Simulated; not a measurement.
# Se6In2, PBE: a self-consistent calculation at fixed positions

Program: an electronic-structure code (development build), plane waves with its own PAW datasets. The cell is disordered. It was generated, and needn't be a real material.

## Input

Lengths are in Å, energies in eV and positions fractional. Keys for the starting density, mixing and convergence are left out.

```yaml
crystal:
  lattice:
    - [6.828035, -0.604198, -0.428061]
    - [0.182656, 5.460119, 0.427824]
    - [-0.012134, 0.038373, 4.984003]
  atoms:
    - { symbol: Se, position: [0.746467, 0.497218, 0.560896] }
    - { symbol: Se, position: [0.570934, 0.806894, 0.158564] }
    - { symbol: In, position: [0.260692, 0.11319, 0.905154] }
    - { symbol: In, position: [0.828607, 0.988383, 0.727316] }
    - { symbol: Se, position: [0.223696, 0.819924, 0.421988] }
    - { symbol: Se, position: [0.649121, 0.315183, 0.070589] }
    - { symbol: Se, position: [0.100222, 0.601005, 0.908047] }
    - { symbol: Se, position: [0.087678, 0.317123, 0.39102] }
kpoints:
  mp_grid: { grid: [3, 4, 4], shift: [0.0, 0.0, 0.5] }
magnetization:
  spin_polarized: false
scf:
  occupations: { method: fermi_dirac }
  lower_state_search: "off"
hamiltonian:
  pseudopotentials: { kind: paw }
  xc: pbe
basis:
  ecutwfc: 420
```

## Result

- Free energy: -44007.8450 eV per cell, -5500.9806 eV per atom (its zero depends on the PAW datasets)
- Energy extrapolated to zero smearing: -44007.7602 eV per cell
- Valence electrons: 122
- k-points at the start of the run: 24
- Spin: not polarised

Electrons near each atom are the smooth valence density's integral over a sphere (radii in Å: Se 1.40, In 1.40). The spheres may overlap, only waves up to 11 Å⁻¹ are summed, and the values aren't ionic charges.

| Atom | Electrons |
|---|---|
| Se 1 | 14.85 |
| Se 2 | 14.82 |
| In 3 | 11.35 |
| In 4 | 11.34 |
| Se 5 | 14.82 |
| Se 6 | 14.82 |
| Se 7 | 14.87 |
| Se 8 | 14.83 |

Long-wave Fourier components of the smooth valence density, as its integral over the cell times exp(-iG·r), in electrons:

| h k l | d, Å | Re | Im |
|---|---|---|---|
| 1 0 0 | 6.843 | 9.15 | 0.66 |
| 0 1 0 | 5.452 | -6.97 | 2.08 |
| 0 0 1 | 4.957 | 2.98 | -3.83 |
| 1 -1 0 | 4.381 | -16.4 | -5.40 |
| 1 1 0 | 4.156 | -1.06 | -15.4 |
| 1 0 -1 | 4.135 | -10.9 | -13.1 |
| 1 0 1 | 3.903 | -19.8 | 15.8 |
| 0 1 1 | 3.827 | 6.29 | -1.85 |
| 0 1 -1 | 3.526 | 2.84 | -4.96 |
| 1 -1 -1 | 3.468 | -14.7 | -7.81 |
| 2 0 0 | 3.422 | -22.8 | -38.0 |
| 1 1 1 | 3.226 | -21.8 | 20.8 |
| 1 1 -1 | 3.145 | 11.2 | 18.0 |
| 1 -1 1 | 3.124 | 6.61 | 4.24 |

This state isn't known to be the ground state.
